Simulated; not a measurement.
# F6CdTi, PBE: a self-consistent calculation at fixed positions

Program: an electronic-structure code (development build), plane waves with its own PAW datasets. The cell is strained, with displaced atoms. It was generated, and needn't be a real material.

## Input

Lengths are in Å, energies in eV and positions fractional. Keys for the starting density, mixing and convergence are left out.

```yaml
crystal:
  lattice:
    - [5.281155, 0.011676, -0.039769]
    - [-2.630466, 4.564602, 0.079206]
    - [-2.672301, 1.57809, 4.650545]
  atoms:
    - { symbol: F, position: [0.409471, 0.976285, 0.215378] }
    - { symbol: F, position: [0.015845, 0.19342, 0.227344] }
    - { symbol: F, position: [0.768314, 0.600162, 0.205941] }
    - { symbol: F, position: [0.61962, 0.043133, 0.796039] }
    - { symbol: F, position: [0.936592, 0.771508, 0.790743] }
    - { symbol: F, position: [0.22712, 0.386145, 0.794116] }
    - { symbol: Cd, position: [0.982769, 0.991423, 0.992585] }
    - { symbol: Ti, position: [0.480162, 0.475928, 0.498293] }
kpoints:
  mp_grid: { grid: [4, 4, 4], shift: [0.5, 0.5, 0.5] }
magnetization:
  spin_polarized: false
scf:
  occupations: { method: gaussian, width: 0.0499 }
  lower_state_search: "off"
hamiltonian:
  pseudopotentials: { kind: paw }
  xc: pbe
basis:
  ecutwfc: 420
```

## Result

- Free energy: -15599.8429 eV per cell, -1949.9804 eV per atom (its zero depends on the PAW datasets)
- Energy extrapolated to zero smearing: -15599.8429 eV per cell
- Valence electrons: 74
- k-points at the start of the run: 32
- Spin: not polarised

Electrons near each atom are the smooth valence density's integral over a sphere (radii in Å: F 0.96, Cd 1.40, Ti 1.40). The spheres may overlap, only waves up to 11 Å⁻¹ are summed, and the values aren't ionic charges.

| Atom | Electrons |
|---|---|
| F 1 | 6.65 |
| F 2 | 6.67 |
| F 3 | 6.72 |
| F 4 | 6.79 |
| F 5 | 6.73 |
| F 6 | 6.70 |
| Cd 7 | 20.47 |
| Ti 8 | 10.02 |

Long-wave Fourier components of the smooth valence density, as the integral over the cell of the density times exp(-iG·r), in electrons:

| h k l | d, Å | Re | Im |
|---|---|---|---|
| 0 0 1 | 4.609 | 16.6 | 0.39 |
| 1 -1 -1 | 4.367 | 12.3 | -0.85 |
| 1 0 0 | 4.349 | 11.1 | 3.38 |
| 0 1 0 | 4.305 | 12.9 | -1.27 |
| 0 1 1 | 3.859 | 22.3 | 1.91 |
| 1 0 -1 | 3.819 | 22.0 | 2.50 |
| 1 -1 0 | 3.763 | 24.2 | 0.94 |
| 1 -1 -2 | 2.791 | 21.9 | -1.61 |
| 1 0 1 | 2.759 | 20.7 | 3.98 |
| 0 1 -1 | 2.723 | 21.2 | 2.36 |
| 1 1 0 | 2.644 | 4.48 | 4.26 |
| 2 -1 -1 | 2.640 | 3.76 | 1.21 |
| 1 -2 -1 | 2.633 | 4.20 | -1.23 |
| 0 1 2 | 2.394 | 1.98 | 1.98 |

This state isn't known to be the ground state.
